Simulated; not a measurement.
# Na2O8Pt6F, PBE: a self-consistent calculation at fixed positions

Program: an electronic-structure code (development build), plane waves with its own PAW datasets. The cell is a crystal's, with a point defect. It was generated, and needn't be a real material.

## Input

Lengths are in Å, energies in eV and positions fractional. Keys for the starting density, mixing and convergence are left out.

```yaml
crystal:
  lattice:
    - [5.712279, -0.000416, -0.000153]
    - [-0.000416, 5.710688, -0.000553]
    - [-0.000153, -0.000553, 5.71076]
  atoms:
    - { symbol: Na, position: [0.001396, 0.999269, 0.00406] }
    - { symbol: Na, position: [0.497637, 0.486682, 0.499314] }
    - { symbol: O, position: [0.240273, 0.247543, 0.247498] }
    - { symbol: O, position: [0.247661, 0.748031, 0.746548] }
    - { symbol: O, position: [0.757681, 0.748004, 0.255226] }
    - { symbol: O, position: [0.750002, 0.258532, 0.745533] }
    - { symbol: O, position: [0.75106, 0.744323, 0.751234] }
    - { symbol: O, position: [0.755581, 0.248331, 0.255502] }
    - { symbol: O, position: [0.2481, 0.254438, 0.740564] }
    - { symbol: O, position: [0.242099, 0.755563, 0.248918] }
    - { symbol: Pt, position: [0.252037, 0.001279, 0.498499] }
    - { symbol: Pt, position: [0.514129, 0.742984, 0.999518] }
    - { symbol: Pt, position: [0.754059, 0.013227, 0.503935] }
    - { symbol: Pt, position: [0.494123, 0.254494, 0.999753] }
    - { symbol: Pt, position: [0.990911, 0.495259, 0.751057] }
    - { symbol: Pt, position: [0.009319, 0.504148, 0.251215] }
    - { symbol: F, position: [0.504212, 0.962449, 0.277273] }
kpoints:
  mp_grid: { grid: [3, 3, 3], shift: [0.0, 0.0, 0.0] }
magnetization:
  spin_polarized: false
scf:
  occupations: { method: fermi_dirac }
  lower_state_search: "off"
hamiltonian:
  pseudopotentials: { kind: paw }
  xc: pbe
basis:
  ecutwfc: 420
```

## Result

- Free energy: -83442.9630 eV per cell, -4908.4096 eV per atom (its zero depends on the PAW datasets)
- Energy extrapolated to zero smearing: -83442.9019 eV per cell
- Valence electrons: 181
- k-points at the start of the run: 14
- Spin: not polarised

Electrons near each atom are the smooth valence density's integral over a sphere (radii in Å: Na 1.40, O 0.95, Pt 1.40, F 0.96). The spheres may overlap, only waves up to 11 Å⁻¹ are summed, and the values aren't ionic charges.

| Atom | Electrons |
|---|---|
| Na 1 | 8.49 |
| Na 2 | 8.49 |
| O 3 | 5.77 |
| O 4 | 5.68 |
| O 5 | 5.75 |
| O 6 | 5.78 |
| O 7 | 5.75 |
| O 8 | 5.74 |
| O 9 | 5.73 |
| O 10 | 5.77 |
| Pt 11 | 17.55 |
| Pt 12 | 17.34 |
| Pt 13 | 17.51 |
| Pt 14 | 17.20 |
| Pt 15 | 17.40 |
| Pt 16 | 17.41 |
| F 17 | 7.02 |

Long-wave Fourier components of the smooth valence density, as its integral over the cell times exp(-iG·r), in electrons:

| h k l | d, Å | Re | Im |
|---|---|---|---|
| 1 0 0 | 5.712 | -4.92 | 0.74 |
| 0 0 1 | 5.711 | -1.86 | -6.30 |
| 0 1 0 | 5.711 | 4.62 | -0.59 |
| 1 -1 0 | 4.039 | -15.7 | 0.29 |
| 1 0 -1 | 4.039 | -9.17 | -4.25 |
| 1 0 1 | 4.038 | -12.8 | 5.37 |
| 0 1 -1 | 4.038 | -15.8 | 8.48 |
| 1 1 0 | 4.038 | -17.1 | -1.05 |
| 0 1 1 | 4.038 | -11.6 | -4.61 |
| 1 -1 1 | 3.298 | 5.68 | 5.08 |
| 1 1 -1 | 3.297 | -1.13 | -5.60 |
| 1 -1 -1 | 3.297 | 2.27 | -4.98 |
| 1 1 1 | 3.297 | -0.30 | 4.71 |
| 2 0 0 | 2.856 | 4.97 | -0.92 |

This state isn't known to be the ground state.
